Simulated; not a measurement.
# SnSe4Cu2Mn, r2SCAN +U: a self-consistent calculation at fixed positions

Program: an electronic-structure code (development build), plane waves with its own PAW datasets. The cell is a known structure type with other elements put in, at an estimated volume. It was generated, and needn't be a real material.

## Input

Lengths are in Å, energies in eV and positions fractional. Keys for the starting density, mixing and convergence are left out.

```yaml
crystal:
  lattice:
    - [0.0, 5.75025, 0.0]
    - [5.75025, 0.0, 0.0]
    - [2.875125, 2.875125, -5.632015]
  atoms:
    - { symbol: Sn, position: [0.5, 0.5, 0.0] }
    - { symbol: Se, position: [0.3973, 0.3973, 0.7236] }
    - { symbol: Se, position: [0.6027, 0.1209, 0.2764] }
    - { symbol: Se, position: [0.8791, 0.8791, 0.7236] }
    - { symbol: Se, position: [0.1209, 0.6027, 0.2764] }
    - { symbol: Cu, position: [0.75, 0.25, 0.5] }
    - { symbol: Cu, position: [0.25, 0.75, 0.5] }
    - { symbol: Mn, position: [0.0, 0.0, 0.0] }
kpoints:
  mp_grid: { grid: [4, 4, 3], shift: [0.0, 0.0, 0.5] }
magnetization:
  spin_polarized: true
scf:
  occupations: { method: gaussian, width: 0.0255 }
hamiltonian:
  pseudopotentials: { kind: paw }
  xc: r2scan
  hubbard:
    projectors: all-electron-ortho-atomic
    sites:
      - { species: Cu, l: d, u_eff: 5.56 }
      - { species: Mn, l: d, u_eff: 5.96 }
      - { species: Se, l: p, u_eff: 0.0 }
    v: [{ species: [Cu, Se], l: [d, p], v: 1.54, r_cut: 2.871 }]
basis:
  ecutwfc: 500
```

## Result

- Free energy: -45119.9078 eV per cell, -5639.9885 eV per atom (its zero depends on the PAW datasets)
- Energy extrapolated to zero smearing: -45119.9078 eV per cell
- Valence electrons: 131
- k-points at the start of the run: 17
- Spin: collinear
- Total spin moment of the cell: about 5.0 μB

Electrons near each atom are the smooth valence density's integral over a sphere (radii in Å: Sn 1.40, Se 1.40, Cu 1.40, Mn 1.40). The spheres may overlap, only waves up to 11 Å⁻¹ are summed, and the values aren't ionic charges. The spin moments are the program's own, from other spheres that don't overlap.

| Atom | Electrons | Spin moment, μB |
|---|---|---|
| Sn 1 | 12.35 | 0.01 |
| Se 2 | 15.22 | -0.01 |
| Se 3 | 15.22 | -0.01 |
| Se 4 | 15.22 | -0.01 |
| Se 5 | 15.22 | -0.01 |
| Cu 6 | 18.71 | 0.01 |
| Cu 7 | 18.71 | 0.01 |
| Mn 8 | 13.77 | 4.60 |

Long-wave Fourier components of the smooth valence density, as its integral over the cell times exp(-iG·r), in electrons:

| h k l | d, Å | Re | Im |
|---|---|---|---|
| 0 0 1 | 5.632 | -19.7 | 0.00 |
| 0 1 0 | 5.122 | -0.40 | 0.00 |
| 0 1 1 | 5.122 | -0.40 | 0.00 |
| 1 0 0 | 5.122 | -0.40 | 0.00 |
| 1 0 1 | 5.122 | -0.40 | 0.00 |
| 1 1 1 | 4.066 | -10.7 | 0.00 |
| 1 -1 0 | 4.066 | -10.7 | 0.00 |
| 1 1 0 | 3.297 | 49.9 | 45.5 |
| 1 1 2 | 3.297 | 49.9 | -45.5 |
| 1 -1 1 | 3.297 | 49.9 | 45.5 |
| 1 -1 -1 | 3.297 | 49.9 | -45.5 |
| 0 1 2 | 3.144 | 4.40 | 0.00 |
| 0 1 -1 | 3.144 | 4.40 | 0.00 |
| 1 0 2 | 3.144 | 4.40 | 0.00 |

This state isn't known to be the ground state.
